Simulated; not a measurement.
# NaRhRb2F6, PBE: a self-consistent calculation at fixed positions

Program: an electronic-structure code (development build), plane waves with its own PAW datasets. The cell is disordered. It was generated, and needn't be a real material.

## Input

Lengths are in Å, energies in eV and positions fractional. Keys for the starting density, mixing and convergence are left out.

```yaml
crystal:
  lattice:
    - [3.844546, -0.565253, 0.036388]
    - [0.269862, 6.61783, -1.210599]
    - [0.674439, -1.161271, 6.835801]
  atoms:
    - { symbol: Na, position: [0.253353, 0.929657, 0.529743] }
    - { symbol: Rh, position: [0.586629, 0.763229, 0.944819] }
    - { symbol: Rb, position: [0.840182, 0.364158, 0.013853] }
    - { symbol: Rb, position: [0.365212, 0.426132, 0.526722] }
    - { symbol: F, position: [0.082573, 0.025033, 0.257377] }
    - { symbol: F, position: [0.969024, 0.965909, 0.845469] }
    - { symbol: F, position: [0.512448, 0.006561, 0.242042] }
    - { symbol: F, position: [0.931263, 0.617162, 0.390482] }
    - { symbol: F, position: [0.313379, 0.037209, 0.971201] }
    - { symbol: F, position: [0.206666, 0.726135, 0.18906] }
kpoints:
  mp_grid: { grid: [5, 3, 3], shift: [0.0, 0.0, 0.5] }
magnetization:
  spin_polarized: false
scf:
  occupations: { method: cold, width: 0.229 }
  lower_state_search: "off"
hamiltonian:
  pseudopotentials: { kind: paw }
  xc: pbe
basis:
  ecutwfc: 420
```

## Result

- Free energy: -19265.4881 eV per cell, -1926.5488 eV per atom (its zero depends on the PAW datasets)
- Energy extrapolated to zero smearing: -19265.4857 eV per cell
- Valence electrons: 86
- k-points at the start of the run: 23
- Spin: not polarised

Electrons near each atom are the smooth valence density's integral over a sphere (radii in Å: Na 1.40, Rh 1.40, Rb 1.40, F 0.96). The spheres may overlap, only waves up to 11 Å⁻¹ are summed, and the values aren't ionic charges.

| Atom | Electrons |
|---|---|
| Na 1 | 8.33 |
| Rh 2 | 15.90 |
| Rb 3 | 7.50 |
| Rb 4 | 7.49 |
| F 5 | 6.60 |
| F 6 | 6.70 |
| F 7 | 6.62 |
| F 8 | 6.68 |
| F 9 | 6.68 |
| F 10 | 6.66 |

Long-wave Fourier components of the smooth valence density, as its integral over the cell times exp(-iG·r), in electrons:

| h k l | d, Å | Re | Im |
|---|---|---|---|
| 0 0 1 | 6.527 | 14.0 | -10.1 |
| 0 1 0 | 6.327 | 17.6 | 19.7 |
| 0 1 -1 | 5.539 | 7.89 | 7.86 |
| 0 1 1 | 3.943 | 9.39 | 4.24 |
| 1 0 0 | 3.845 | -1.44 | -10.3 |
| 1 0 1 | 3.469 | -12.5 | 7.74 |
| 1 -1 1 | 3.394 | -7.39 | 26.0 |
| 0 1 -2 | 3.387 | -0.91 | -1.82 |
| 1 -1 0 | 3.386 | -1.74 | -8.36 |
| 0 2 -1 | 3.303 | -2.02 | 3.55 |
| 0 0 2 | 3.264 | 13.0 | 11.7 |
| 1 1 0 | 3.194 | -0.95 | -16.2 |
| 1 0 -1 | 3.177 | -1.03 | 14.9 |
| 0 2 0 | 3.163 | 11.5 | 5.05 |

This state isn't known to be the ground state.
